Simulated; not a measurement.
# FeSc3C4, a composed functional: a self-consistent calculation at fixed positions

Program: an electronic-structure code (development build), plane waves with its own PAW datasets. The cell matches entry 4109720 of the Crystallography Open Database, at 0.965 times its volume per atom.

## Input

Lengths are in Å, energies in eV and positions fractional. Keys for the starting density, mixing and convergence are left out.

```yaml
crystal:
  lattice:
    - [-1.66430925, 2.16470369, 5.97563543]
    - [1.66430925, -2.16470369, 5.97563543]
    - [1.66430925, 2.16470369, -5.97563543]
  atoms:
    - { symbol: Fe, position: [0.0, 0.5, 0.5] }
    - { symbol: Sc, position: [0.5, 0.0, 0.5] }
    - { symbol: Sc, position: [0.81111, 0.81111, 0.0] }
    - { symbol: Sc, position: [0.18889, 0.18889, 0.0] }
    - { symbol: C, position: [0.4598, 0.6252, 0.8346] }
    - { symbol: C, position: [0.7906, 0.6252, 0.1654] }
    - { symbol: C, position: [0.5402, 0.3748, 0.1654] }
    - { symbol: C, position: [0.2094, 0.3748, 0.8346] }
kpoints:
  mp_grid: { grid: [5, 6, 7], shift: [0.5, 0.0, 0.0] }
magnetization:
  spin_polarized: false
scf:
  occupations: { method: fermi_dirac }
  lower_state_search: "off"
hamiltonian:
  pseudopotentials: { kind: paw }
  xc: { exchange: r2scan, correlation: pbe }
basis:
  ecutwfc: 500
```

## Result

- Free energy: -11918.1835 eV per cell, -1489.7729 eV per atom (its zero depends on the PAW datasets)
- Energy extrapolated to zero smearing: -11918.1347 eV per cell
- Valence electrons: 65
- k-points at the start of the run: 106
- Spin: not polarised

Electrons near each atom are the smooth valence density's integral over a sphere (radii in Å: Fe 1.40, Sc 1.40, C 1.06). The spheres may overlap, only waves up to 11 Å⁻¹ are summed, and the values aren't ionic charges.

| Atom | Electrons |
|---|---|
| Fe 1 | 16.36 |
| Sc 2 | 10.06 |
| Sc 3 | 9.92 |
| Sc 4 | 9.92 |
| C 5 | 4.23 |
| C 6 | 4.23 |
| C 7 | 4.23 |
| C 8 | 4.23 |

Long-wave Fourier components of the smooth valence density, as its integral over the cell times exp(-iG·r), in electrons:

| h k l | d, Å | Re | Im |
|---|---|---|---|
| 1 1 -1 | 5.976 | 10.5 | 0.00 |
| 0 1 -1 | 4.071 | 7.02 | 0.00 |
| 1 0 0 | 4.071 | 7.02 | 0.00 |
| 0 1 0 | 3.207 | -7.38 | 0.00 |
| 1 0 -1 | 3.207 | -7.37 | 0.00 |
| 2 2 -2 | 2.988 | 8.81 | 0.00 |
| 1 2 -2 | 2.932 | -3.01 | 0.00 |
| 2 1 -1 | 2.932 | -3.01 | 0.00 |
| 0 0 1 | 2.639 | -0.72 | 0.00 |
| 1 -1 0 | 2.639 | -0.72 | 0.00 |
| 1 2 -1 | 2.554 | -9.04 | 0.00 |
| 2 1 -2 | 2.554 | -9.04 | 0.00 |
| 0 2 -1 | 2.414 | -22.5 | 0.00 |
| 1 1 0 | 2.414 | -22.5 | 0.00 |

This state isn't known to be the ground state.
